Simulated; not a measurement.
# Hf3TaO5F, r2SCAN: a self-consistent calculation at fixed positions

Program: an electronic-structure code (development build), plane waves with its own PAW datasets. The cell is a crystal's, with a point defect. It was generated, and needn't be a real material.

## Input

Lengths are in Å, energies in eV and positions fractional. Keys for the starting density, mixing and convergence are left out.

```yaml
crystal:
  lattice:
    - [0.025909, 3.704505, 3.9752]
    - [3.93727, 0.038167, 3.962942]
    - [3.95659, 3.711567, 0.018847]
  atoms:
    - { symbol: Hf, position: [0.496741, 0.517022, 0.510268] }
    - { symbol: Ta, position: [0.993145, 0.022918, 0.977706] }
    - { symbol: O, position: [0.750381, 0.232672, 0.263025] }
    - { symbol: O, position: [0.263987, 0.734941, 0.252903] }
    - { symbol: O, position: [0.241225, 0.756247, 0.757261] }
    - { symbol: F, position: [0.743807, 0.234786, 0.764585] }
    - { symbol: O, position: [0.241263, 0.249611, 0.765802] }
    - { symbol: O, position: [0.75522, 0.744322, 0.263553] }
    - { symbol: Hf, position: [0.22201, 0.249778, 0.26639] }
    - { symbol: Hf, position: [0.730326, 0.750873, 0.75279] }
kpoints:
  mp_grid: { grid: [4, 4, 4], shift: [0.0, 0.5, 0.5] }
magnetization:
  spin_polarized: true
scf:
  occupations: { method: fermi_dirac, width: 0.0209 }
hamiltonian:
  pseudopotentials: { kind: paw }
  xc: r2scan
total_charge: 1
basis:
  ecutwfc: 500
```

## Result

- Free energy: -60815.7987 eV per cell, -6081.5799 eV per atom (its zero depends on the PAW datasets)
- Energy extrapolated to zero smearing: -60815.7956 eV per cell
- Valence electrons: 127
- k-points at the start of the run: 32
- Spin: collinear
- Total spin moment of the cell: about -0.1 μB

Electrons near each atom are the smooth valence density's integral over a sphere (radii in Å: Hf 1.40, Ta 1.40, O 0.95, F 0.96). The spheres may overlap, only waves up to 11 Å⁻¹ are summed, and the values aren't ionic charges. The spin moments are the program's own, from other spheres that don't overlap.

| Atom | Electrons | Spin moment, μB |
|---|---|---|
| Hf 1 | 25.60 | 0.00 |
| Ta 2 | 12.84 | 0.00 |
| O 3 | 5.78 | 0.00 |
| O 4 | 5.91 | 0.00 |
| O 5 | 5.88 | 0.00 |
| F 6 | 7.12 | 0.00 |
| O 7 | 5.82 | 0.00 |
| O 8 | 5.82 | 0.00 |
| Hf 9 | 23.70 | 0.74 |
| Hf 10 | 23.70 | -0.77 |

Long-wave Fourier components of the smooth valence density, as its integral over the cell times exp(-iG·r), in electrons:

| h k l | d, Å | Re | Im |
|---|---|---|---|
| 1 1 1 | 4.484 | -11.0 | 4.48 |
| 0 0 1 | 4.455 | -13.5 | 3.65 |
| 1 0 0 | 4.443 | -10.9 | 1.08 |
| 0 1 0 | 4.423 | -11.2 | 0.03 |
| 1 1 0 | 3.959 | -0.23 | -7.43 |
| 0 1 1 | 3.934 | -0.73 | -1.03 |
| 1 0 1 | 3.689 | -2.37 | -3.26 |
| 1 2 1 | 2.793 | 47.4 | -0.89 |
| 1 0 -1 | 2.788 | 47.2 | 6.43 |
| 2 1 1 | 2.710 | 44.1 | 6.63 |
| 1 1 2 | 2.707 | 44.4 | -1.90 |
| 0 1 -1 | 2.688 | 44.5 | -1.96 |
| 1 -1 0 | 2.675 | 44.1 | 9.02 |
| 2 2 1 | 2.379 | -9.55 | 3.92 |

This state isn't known to be the ground state.
